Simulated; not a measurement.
# Rb2YCl6Sr, r2SCAN: a self-consistent calculation at fixed positions

Program: an electronic-structure code (development build), plane waves with its own PAW datasets. The cell is a known structure type with other elements put in, at an estimated volume. It was generated, and needn't be a real material.

## Input

Lengths are in Å, energies in eV and positions fractional. Keys for the starting density, mixing and convergence are left out.

```yaml
crystal:
  lattice:
    - [0.0, 5.467647, 5.467647]
    - [5.467647, 0.0, 5.467647]
    - [5.467647, 5.467647, 0.0]
  atoms:
    - { symbol: Rb, position: [0.25, 0.25, 0.25] }
    - { symbol: Rb, position: [0.75, 0.75, 0.75] }
    - { symbol: "Y", position: [0.0, 0.0, 0.0] }
    - { symbol: Cl, position: [0.7561, 0.2439, 0.2439] }
    - { symbol: Cl, position: [0.2439, 0.7561, 0.2439] }
    - { symbol: Cl, position: [0.2439, 0.7561, 0.7561] }
    - { symbol: Cl, position: [0.7561, 0.2439, 0.7561] }
    - { symbol: Cl, position: [0.2439, 0.2439, 0.7561] }
    - { symbol: Cl, position: [0.7561, 0.7561, 0.2439] }
    - { symbol: Sr, position: [0.5, 0.5, 0.5] }
kpoints:
  mp_grid: { grid: [3, 3, 3], shift: [0.0, 0.0, 0.0] }
magnetization:
  spin_polarized: false
scf:
  occupations: { method: fermi_dirac }
  lower_state_search: "off"
hamiltonian:
  pseudopotentials: { kind: paw }
  xc: r2scan
basis:
  ecutwfc: 500
```

## Result

- Free energy: -20495.5175 eV per cell, -2049.5518 eV per atom (its zero depends on the PAW datasets)
- Energy extrapolated to zero smearing: -20495.4433 eV per cell
- Valence electrons: 81
- k-points at the start of the run: 4
- Spin: not polarised

Electrons near each atom are the smooth valence density's integral over a sphere (radii in Å: Rb 1.40, Y 1.40, Cl 1.28, Sr 1.40). The spheres may overlap, only waves up to 11 Å⁻¹ are summed, and the values aren't ionic charges.

| Atom | Electrons |
|---|---|
| Rb 1 | 7.42 |
| Rb 2 | 7.42 |
| Y 3 | 8.91 |
| Cl 4 | 6.27 |
| Cl 5 | 6.27 |
| Cl 6 | 6.27 |
| Cl 7 | 6.27 |
| Cl 8 | 6.27 |
| Cl 9 | 6.27 |
| Sr 10 | 8.09 |

Long-wave Fourier components of the smooth valence density, as its integral over the cell times exp(-iG·r), in electrons:

| h k l | d, Å | Re | Im |
|---|---|---|---|
| 0 0 1 | 6.314 | 2.30 | 0.00 |
| 0 1 0 | 6.314 | 2.30 | 0.00 |
| 1 0 0 | 6.314 | 2.30 | 0.00 |
| 1 1 1 | 6.314 | 2.30 | 0.00 |
| 0 1 1 | 5.468 | 13.9 | 0.00 |
| 1 0 1 | 5.468 | 13.9 | 0.00 |
| 1 1 0 | 5.468 | 13.9 | 0.00 |
| 0 1 -1 | 3.866 | 14.0 | 0.00 |
| 1 0 -1 | 3.866 | 14.0 | 0.00 |
| 1 1 2 | 3.866 | 14.0 | 0.00 |
| 1 2 1 | 3.866 | 14.0 | 0.00 |
| 1 -1 0 | 3.866 | 14.0 | 0.00 |
| 2 1 1 | 3.866 | 14.0 | 0.00 |
| 0 1 2 | 3.297 | 0.34 | 0.00 |

This state isn't known to be the ground state.
